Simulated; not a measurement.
# Ti2Cd2, LDA with spin-orbit coupling: a self-consistent calculation at fixed positions

Program: an electronic-structure code (development build), plane waves with its own PAW datasets. The cell is strained, with displaced atoms. It was generated, and needn't be a real material.

## Input

Lengths are in Å, energies in eV and positions fractional. Keys for the starting density, mixing and convergence are left out.

```yaml
crystal:
  lattice:
    - [2.884678, -0.01351, -0.001135]
    - [-0.01351, 2.86008, 0.006031]
    - [-0.003501, 0.018597, 8.908656]
  atoms:
    - { symbol: Ti, position: [0.02832, 0.461641, 0.582373] }
    - { symbol: Ti, position: [0.526936, 0.066591, 0.392666] }
    - { symbol: Cd, position: [0.941813, 0.528017, 0.144605] }
    - { symbol: Cd, position: [0.462686, 0.988261, 0.877953] }
kpoints:
  mp_grid: { grid: [6, 6, 2], shift: [0.0, 0.0, 0.0] }
magnetization:
  noncollinear: true
  spin_orbit: true
scf:
  occupations: { method: fermi_dirac }
hamiltonian:
  pseudopotentials: { kind: paw_fr }
  xc: lda
basis:
  ecutwfc: 420
```

## Result

- Free energy: -21141.6133 eV per cell, -5285.4033 eV per atom (its zero depends on the PAW datasets)
- Energy extrapolated to zero smearing: -21141.5686 eV per cell
- Valence electrons: 64
- k-points at the start of the run: 40
- Spin: spinor wavefunctions, with every site's spin moment under 0.01 μB

Electrons near each atom are the smooth valence density's integral over a sphere (radii in Å: Ti 1.40, Cd 1.40). The spheres may overlap, only waves up to 11 Å⁻¹ are summed, and the values aren't ionic charges.

| Atom | Electrons |
|---|---|
| Ti 1 | 11.07 |
| Ti 2 | 11.17 |
| Cd 3 | 18.92 |
| Cd 4 | 18.82 |

Long-wave Fourier components of the smooth valence density, as its integral over the cell times exp(-iG·r), in electrons:

| h k l | d, Å | Re | Im |
|---|---|---|---|
| 0 0 1 | 8.909 | 6.78 | -3.26 |
| 0 0 2 | 4.454 | 3.56 | 1.61 |
| 0 0 3 | 2.970 | -18.3 | 5.25 |
| 1 0 0 | 2.885 | -0.54 | 1.59 |
| 0 1 0 | 2.860 | -0.21 | -1.30 |
| 1 0 -1 | 2.745 | -9.05 | 11.2 |
| 1 0 1 | 2.744 | 4.74 | -9.58 |
| 0 1 1 | 2.726 | 2.45 | 17.0 |
| 0 1 -1 | 2.720 | 2.11 | -5.83 |
| 1 0 -2 | 2.422 | -5.93 | 30.6 |
| 1 0 2 | 2.420 | 3.37 | -33.4 |
| 0 1 2 | 2.411 | 3.59 | 30.5 |
| 0 1 -2 | 2.402 | -0.86 | -33.8 |
| 0 0 4 | 2.227 | -27.0 | 3.24 |

This state isn't known to be the ground state.
